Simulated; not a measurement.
# EuAu, a composed functional: a self-consistent calculation at fixed positions

Program: an electronic-structure code (development build), plane waves with its own PAW datasets. The cell is a known structure type with other elements put in, at an estimated volume. It was generated, and needn't be a real material.

## Input

Lengths are in Å, energies in eV and positions fractional. Keys for the starting density, mixing and convergence are left out.

```yaml
crystal:
  lattice:
    - [0.0, 2.66569858, 2.66569858]
    - [2.66569858, 0.0, 2.66569858]
    - [2.66569858, 2.66569858, 0.0]
  atoms:
    - { symbol: Eu, position: [0.0, 0.0, 0.0] }
    - { symbol: Au, position: [0.5, 0.5, 0.5] }
kpoints:
  mp_grid: { grid: [4, 4, 4], shift: [0, 0, 0] }
magnetization:
  spin_polarized: false
scf:
  occupations: { method: fermi_dirac, width: 0.0426 }
hamiltonian:
  pseudopotentials: { kind: paw }
  xc: { exchange: pbe, correlation: pbe, exx: { coeff: 0.447 } }
basis:
  ecutwfc: 420
```

## Result

The hybrid ran on the mesh above. Its free energy and density were then corrected to a 6×6×6 mesh, by adding the change that a PBE run showed between the two meshes.

- Free energy: -21907.8797 eV per cell, -10953.9398 eV per atom (its zero depends on the PAW datasets)
- Valence electrons: 36
- Spin: not polarised

Electrons near each atom are the smooth valence density's integral over a sphere (radii in Å: Eu 1.40, Au 1.40). The spheres may overlap, only waves up to 11 Å⁻¹ are summed, and the values aren't ionic charges.

| Atom | Electrons |
|---|---|
| Eu 1 | 15.10 |
| Au 2 | 18.42 |

Long-wave Fourier components of the smooth valence density, as the integral over the cell of the density times exp(-iG·r), in electrons:

| h k l | d, Å | Re | Im |
|---|---|---|---|
| 0 1 0 | 3.078 | -2.27 | 0.00 |
| 1 0 0 | 3.078 | -2.26 | 0.00 |
| 1 1 1 | 3.078 | -2.26 | 0.00 |
| 0 0 1 | 3.078 | -2.26 | 0.00 |
| 0 1 1 | 2.666 | 18.9 | 0.00 |
| 1 0 1 | 2.666 | 18.8 | 0.00 |
| 1 1 0 | 2.666 | 18.8 | 0.00 |
| 1 2 1 | 1.885 | 11.5 | 0.00 |
| 1 -1 0 | 1.885 | 11.5 | 0.00 |
| 2 1 1 | 1.885 | 11.5 | 0.00 |
| 0 1 -1 | 1.885 | 11.5 | 0.00 |
| 1 0 -1 | 1.885 | 11.5 | 0.00 |
| 1 1 2 | 1.885 | 11.5 | 0.00 |
| 0 2 1 | 1.607 | -0.72 | 0.00 |

A later search on this cell and these settings reached a lower state, so the state above isn't the ground state. Spin polarisation was switched off, and a magnetic state may lie much lower.
